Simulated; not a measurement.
# Ba2O6MoSm, a composed functional: a self-consistent calculation at fixed positions

Program: an electronic-structure code (development build), plane waves with its own PAW datasets. The cell is a crystal's, with a point defect. It was generated, and needn't be a real material.

## Input

Lengths are in Å, energies in eV and positions fractional. Keys for the starting density, mixing and convergence are left out.

```yaml
crystal:
  lattice:
    - [-0.043392, 6.015358, -0.076178]
    - [6.042625, -0.043392, 0.000775]
    - [2.999066, 3.040039, -4.346709]
  atoms:
    - { symbol: Ba, position: [0.504721, 0.507933, 0.98178] }
    - { symbol: O, position: [0.235696, 0.221374, 0.530032] }
    - { symbol: O, position: [0.778939, 0.767063, 0.46227] }
    - { symbol: Mo, position: [0.004058, 0.016719, 0.988119] }
    - { symbol: Ba, position: [0.746097, 0.248916, 0.49445] }
    - { symbol: Sm, position: [0.251965, 0.751982, 0.496111] }
    - { symbol: O, position: [0.227773, 0.224799, 0.009211] }
    - { symbol: O, position: [0.225097, 0.775888, 0.007703] }
    - { symbol: O, position: [0.766331, 0.763865, 0.003987] }
    - { symbol: O, position: [0.747684, 0.233821, 0.005885] }
kpoints:
  mp_grid: { grid: [4, 4, 4], shift: [0.5, 0.5, 0.5] }
magnetization:
  spin_polarized: false
scf:
  occupations: { method: fermi_dirac, width: 0.0349 }
  lower_state_search: standard
hamiltonian:
  pseudopotentials: { kind: paw }
  xc: { exchange: r2scan, correlation: pbe }
total_charge: 1
basis:
  ecutwfc: 500
```

## Result

- Free energy: -28577.2911 eV per cell, -2857.7291 eV per atom (its zero depends on the PAW datasets)
- Energy extrapolated to zero smearing: -28577.2520 eV per cell
- Valence electrons: 85
- k-points at the start of the run: 32
- Spin: not polarised

Electrons near each atom are the smooth valence density's integral over a sphere (radii in Å: Ba 1.40, O 0.95, Mo 1.40, Sm 1.40). The spheres may overlap, only waves up to 11 Å⁻¹ are summed, and the values aren't ionic charges.

| Atom | Electrons |
|---|---|
| Ba 1 | 7.84 |
| O 2 | 5.68 |
| O 3 | 5.69 |
| Mo 4 | 12.99 |
| Ba 5 | 7.28 |
| Sm 6 | 13.30 |
| O 7 | 5.73 |
| O 8 | 5.68 |
| O 9 | 5.68 |
| O 10 | 5.69 |

Long-wave Fourier components of the smooth valence density, as its integral over the cell times exp(-iG·r), in electrons:

| h k l | d, Å | Re | Im |
|---|---|---|---|
| 1 0 1 | 4.991 | 7.00 | 5.59 |
| 0 1 1 | 4.947 | 7.37 | -6.42 |
| 0 1 0 | 4.947 | 8.58 | 4.99 |
| 1 0 0 | 4.874 | 7.32 | -5.63 |
| 0 0 1 | 4.308 | 9.71 | -0.25 |
| 1 -1 0 | 4.293 | 9.76 | -1.49 |
| 1 1 1 | 4.232 | 9.76 | -0.55 |
| 1 -1 1 | 3.069 | 14.6 | 1.41 |
| 1 1 2 | 3.046 | 14.4 | 0.88 |
| 0 2 1 | 3.021 | 14.5 | 0.73 |
| 1 -1 -1 | 3.014 | 14.5 | -0.80 |
| 2 0 1 | 3.007 | 14.2 | -1.08 |
| 1 1 0 | 2.993 | 14.3 | -1.25 |
| 1 0 2 | 2.617 | 2.63 | -4.79 |

This state isn't known to be the ground state.
